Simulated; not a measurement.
# Cr2F6, r2SCAN +U: a self-consistent calculation at fixed positions

Program: an electronic-structure code (development build), plane waves with its own PAW datasets. The cell matches entry 2102658 of the Crystallography Open Database, at 1.015 times its volume per atom.

## Input

Lengths are in Å, energies in eV and positions fractional. Keys for the starting density, mixing and convergence are left out.

```yaml
crystal:
  lattice:
    - [2.33093874, 1.34576508, 4.41308387]
    - [-2.33093874, 1.34576508, 4.41308387]
    - [0.0, -2.69154022, 4.41308387]
  atoms:
    - { symbol: Cr, position: [0.0, 0.0, 0.0] }
    - { symbol: Cr, position: [0.5, 0.5, 0.5] }
    - { symbol: F, position: [0.91, 0.59, 0.25] }
    - { symbol: F, position: [0.25, 0.91, 0.59] }
    - { symbol: F, position: [0.59, 0.25, 0.91] }
    - { symbol: F, position: [0.09, 0.41, 0.75] }
    - { symbol: F, position: [0.75, 0.09, 0.41] }
    - { symbol: F, position: [0.41, 0.75, 0.09] }
kpoints:
  mp_grid: { grid: [5, 5, 5], shift: [0.5, 0.5, 0.5] }
magnetization:
  spin_polarized: true
scf:
  occupations: { method: fermi_dirac }
hamiltonian:
  pseudopotentials: { kind: paw }
  xc: r2scan
  hubbard:
    projectors: all-electron-ortho-atomic
    sites: [{ species: Cr, l: d, u: 2.81, j: 0.81 }]
basis:
  ecutwfc: 500
```

## Result

- Free energy: -11629.8471 eV per cell, -1453.7309 eV per atom (its zero depends on the PAW datasets)
- Energy extrapolated to zero smearing: -11629.8471 eV per cell
- Valence electrons: 70
- k-points at the start of the run: 63 (the crystal's symmetry wasn't imposed)
- Spin: collinear
- Total spin moment of the cell: about 0.0 μB

Electrons near each atom are the smooth valence density's integral over a sphere (radii in Å: Cr 1.40, F 0.96). The spheres may overlap, only waves up to 11 Å⁻¹ are summed, and the values aren't ionic charges. The spin moments are the program's own, from other spheres that don't overlap.

| Atom | Electrons | Spin moment, μB |
|---|---|---|
| Cr 1 | 14.35 | -2.35 |
| Cr 2 | 14.35 | 2.35 |
| F 3 | 6.81 | 0.00 |
| F 4 | 6.81 | 0.00 |
| F 5 | 6.81 | 0.00 |
| F 6 | 6.81 | 0.00 |
| F 7 | 6.81 | 0.00 |
| F 8 | 6.81 | 0.00 |

Long-wave Fourier components of the smooth valence density, as its integral over the cell times exp(-iG·r), in electrons:

| h k l | d, Å | Re | Im |
|---|---|---|---|
| 1 0 1 | 3.447 | 20.6 | 0.00 |
| 0 1 1 | 3.447 | 20.6 | 0.00 |
| 1 1 0 | 3.447 | 20.6 | 0.00 |
| 1 1 2 | 2.560 | 15.7 | 0.00 |
| 2 1 1 | 2.560 | 15.7 | 0.00 |
| 1 2 1 | 2.560 | 15.7 | 0.00 |
| 0 1 -1 | 2.331 | 1.45 | 0.00 |
| 1 0 -1 | 2.331 | 1.45 | 0.00 |
| 1 -1 0 | 2.331 | 1.45 | 0.00 |
| 2 2 2 | 2.207 | -11.9 | 0.00 |
| 1 0 2 | 2.061 | -21.5 | 0.00 |
| 0 1 2 | 2.061 | 21.5 | 0.00 |
| 2 0 1 | 2.061 | 21.5 | 0.00 |
| 0 2 1 | 2.061 | -21.5 | 0.00 |

This state isn't known to be the ground state.
